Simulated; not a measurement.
# Ba4Br4F4, a composed functional: a self-consistent calculation at fixed positions

Program: an electronic-structure code (development build), plane waves with its own PAW datasets. The cell is a slab in vacuum. It was generated, and needn't be a real material.

## Input

Lengths are in Å, energies in eV and positions fractional. Keys for the starting density, mixing and convergence are left out.

```yaml
crystal:
  lattice:
    - [4.345773, 0.0, 0.0]
    - [0.139981, -7.320641, 0.0]
    - [0.0, 0.0, 23.93619538]
  atoms:
    - { symbol: Ba, position: [0.254468, 0.199625, 0.35511074] }
    - { symbol: Ba, position: [0.226338, 0.205372, 0.54929938] }
    - { symbol: Ba, position: [0.726176, 0.821534, 0.45589359] }
    - { symbol: Ba, position: [0.717972, 0.838712, 0.64013326] }
    - { symbol: Br, position: [0.254901, 0.656974, 0.35944765] }
    - { symbol: Br, position: [0.205055, 0.647964, 0.54813141] }
    - { symbol: Br, position: [0.71514, 0.368138, 0.44948872] }
    - { symbol: Br, position: [0.718422, 0.402853, 0.64246771] }
    - { symbol: F, position: [0.763207, 0.996942, 0.362295] }
    - { symbol: F, position: [0.727179, 0.021126, 0.55084924] }
    - { symbol: F, position: [0.250279, 0.001451, 0.45602535] }
    - { symbol: F, position: [0.20359, 0.035627, 0.64488926] }
kpoints:
  mp_grid: { grid: [4, 3, 1], shift: [0.5, 0.5, 0.0] }
magnetization:
  spin_polarized: false
scf:
  occupations: { method: gaussian, width: 0.0301 }
  lower_state_search: "off"
hamiltonian:
  pseudopotentials: { kind: paw }
  xc: { exchange: { rpbe: 0.62, pbe: 0.38 }, correlation: pbe }
efield:
  axis: 3
  dipole_correction: true
  amplitude: -0.206
basis:
  ecutwfc: 420
```

## Result

- Free energy: -38232.6822 eV per cell, -3186.0568 eV per atom (its zero depends on the PAW datasets)
- Energy extrapolated to zero smearing: -38232.6822 eV per cell
- Valence electrons: 96
- k-points at the start of the run: 6
- Spin: not polarised

Electrons near each atom are the smooth valence density's integral over a sphere (radii in Å: Ba 1.40, Br 1.40, F 0.96). The spheres may overlap, only waves up to 11 Å⁻¹ are summed, and the values aren't ionic charges.

| Atom | Electrons |
|---|---|
| Ba 1 | 7.32 |
| Ba 2 | 7.38 |
| Ba 3 | 7.40 |
| Ba 4 | 7.36 |
| Br 5 | 6.10 |
| Br 6 | 6.15 |
| Br 7 | 6.14 |
| Br 8 | 6.11 |
| F 9 | 6.69 |
| F 10 | 6.74 |
| F 11 | 6.73 |
| F 12 | 6.69 |

Long-wave Fourier components of the smooth valence density, as the integral over the cell of the density times exp(-iG·r), in electrons:

| h k l | d, Å | Re | Im |
|---|---|---|---|
| 0 0 1 | 23.936 | -75.1 | 0.63 |
| 0 0 2 | 11.968 | 28.1 | -0.78 |
| 0 0 3 | 7.979 | 11.7 | 0.43 |
| 0 1 0 | 7.321 | 22.9 | -1.53 |
| 0 1 1 | 7.001 | -19.0 | 1.15 |
| 0 1 -1 | 7.001 | -17.3 | 0.83 |
| 0 1 2 | 6.245 | 7.36 | 0.08 |
| 0 1 -2 | 6.245 | 7.13 | 0.21 |
| 0 0 4 | 5.984 | -21.8 | 0.00 |
| 0 1 3 | 5.394 | 4.90 | -1.15 |
| 0 1 -3 | 5.394 | 0.41 | -0.61 |
| 0 0 5 | 4.787 | 6.56 | -0.08 |
| 0 1 4 | 4.633 | -10.3 | 1.30 |
| 0 1 -4 | 4.633 | -0.94 | 0.18 |

This state isn't known to be the ground state.
